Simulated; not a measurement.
# K3Sb, a composed functional: a self-consistent calculation at fixed positions

Program: an electronic-structure code (development build), plane waves with its own PAW datasets. The cell is strained, with displaced atoms. It was generated, and needn't be a real material.

## Input

Lengths are in Å, energies in eV and positions fractional. Keys for the starting density, mixing and convergence are left out.

```yaml
crystal:
  lattice:
    - [-0.006445, 4.122291, 4.121607]
    - [4.119701, -0.004967, 4.12013]
    - [4.115899, 4.117012, -0.001166]
  atoms:
    - { symbol: K, position: [0.486571, 0.53933, 0.463202] }
    - { symbol: K, position: [0.744184, 0.752429, 0.763566] }
    - { symbol: Sb, position: [0.995867, 0.986351, 0.986961] }
    - { symbol: K, position: [0.265481, 0.249277, 0.259705] }
kpoints:
  mp_grid: { grid: [2, 2, 2], shift: [0, 0, 0] }
magnetization:
  spin_polarized: false
scf:
  occupations: { method: fermi_dirac }
hamiltonian:
  pseudopotentials: { kind: paw }
  xc:
    exchange: pbe
    correlation: pbe
    exx: { coeff: 0.351, omega: 0.276 }
basis:
  ecutwfc: 420
```

## Result

The hybrid ran on the mesh above. Its free energy and density were then corrected to a 4×4×4 mesh, by adding the change that a PBE run showed between the two meshes.

- Free energy: -11109.1324 eV per cell, -2777.2831 eV per atom (its zero depends on the PAW datasets)
- Valence electrons: 42
- k-points at the start of the run: 8
- Spin: not polarised

Electrons near each atom are the smooth valence density's integral over a sphere (radii in Å: K 1.40, Sb 1.40). The spheres may overlap, only waves up to 11 Å⁻¹ are summed, and the values aren't ionic charges.

| Atom | Electrons |
|---|---|
| K 1 | 7.82 |
| K 2 | 7.87 |
| Sb 3 | 13.11 |
| K 4 | 7.87 |

Long-wave Fourier components of the smooth valence density, as its integral over the cell times exp(-iG·r), in electrons:

| h k l | d, Å | Re | Im |
|---|---|---|---|
| 1 0 0 | 4.764 | 4.55 | -0.23 |
| 0 1 0 | 4.762 | 5.72 | 2.70 |
| 0 0 1 | 4.756 | 5.73 | -0.56 |
| 1 1 1 | 4.754 | 5.81 | 1.82 |
| 1 0 1 | 4.122 | 4.56 | 4.45 |
| 1 1 0 | 4.122 | 4.73 | 0.67 |
| 0 1 1 | 4.121 | 4.74 | 2.75 |
| 1 -1 0 | 2.918 | 23.0 | 0.84 |
| 1 0 -1 | 2.915 | 23.2 | -0.78 |
| 2 1 1 | 2.915 | 22.8 | 1.27 |
| 0 1 -1 | 2.914 | 22.7 | -1.56 |
| 1 2 1 | 2.913 | 22.8 | 0.39 |
| 1 1 2 | 2.911 | 22.5 | 2.01 |
| 2 0 1 | 2.487 | 4.39 | -0.77 |

This state isn't known to be the ground state.
